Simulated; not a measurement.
# SbNiMg, LDA with spin-orbit coupling: a self-consistent calculation at fixed positions

Program: an electronic-structure code (development build), plane waves with its own PAW datasets. The cell is a crystal's, with a point defect. It was generated, and needn't be a real material.

## Input

Lengths are in Å, energies in eV and positions fractional. Keys for the starting density, mixing and convergence are left out.

```yaml
crystal:
  lattice:
    - [-0.109354, 2.992644, 2.919986]
    - [3.030216, -0.107752, 2.918384]
    - [3.096558, 3.057385, -0.174094]
  atoms:
    - { symbol: Sb, position: [0.548979, 0.554806, 0.528472] }
    - { symbol: Ni, position: [0.764551, 0.753105, 0.732179], spin: 2, spin_axis: [0.71102, 0.70203, -0.03998] }
    - { symbol: Mg, position: [0.009742, 0.01907, 0.974232] }
kpoints:
  mp_grid: { grid: [5, 5, 5], shift: [0.5, 0.0, 0.0] }
magnetization:
  noncollinear: true
  spin_orbit: true
scf:
  occupations: { method: fermi_dirac }
hamiltonian:
  pseudopotentials: { kind: paw_fr }
  xc: lda
basis:
  ecutwfc: 420
```

## Result

- Free energy: -14013.4907 eV per cell, -4671.1636 eV per atom (its zero depends on the PAW datasets)
- Energy extrapolated to zero smearing: -14013.4723 eV per cell
- Valence electrons: 43
- k-points at the start of the run: 125
- Spin: spinor wavefunctions, with every site's spin moment under 0.01 μB

Electrons near each atom are the smooth valence density's integral over a sphere (radii in Å: Sb 1.40, Ni 1.38, Mg 1.40). The spheres may overlap, only waves up to 11 Å⁻¹ are summed, and the values aren't ionic charges.

| Atom | Electrons |
|---|---|
| Sb 1 | 13.47 |
| Ni 2 | 18.08 |
| Mg 3 | 9.10 |

Long-wave Fourier components of the smooth valence density, as the integral over the cell of the density times exp(-iG·r), in electrons:

| h k l | d, Å | Re | Im |
|---|---|---|---|
| 0 0 1 | 3.660 | -4.22 | 17.9 |
| 0 1 0 | 3.554 | -1.69 | 17.2 |
| 1 0 0 | 3.554 | -0.71 | 17.2 |
| 1 1 1 | 3.389 | 0.97 | -7.35 |
| 0 1 1 | 3.114 | 1.27 | -5.57 |
| 1 0 1 | 3.075 | 1.30 | -3.81 |
| 1 1 0 | 2.999 | 0.43 | -5.17 |
| 1 0 -1 | 2.225 | 23.7 | -4.51 |
| 0 1 -1 | 2.211 | 23.6 | -4.27 |
| 1 -1 0 | 2.206 | 23.9 | -0.21 |
| 1 1 2 | 2.170 | 20.4 | -3.22 |
| 1 2 1 | 2.100 | 19.1 | -6.63 |
| 2 1 1 | 2.088 | 19.2 | -6.93 |
| 0 1 2 | 1.902 | 3.37 | -5.10 |

This state isn't known to be the ground state.
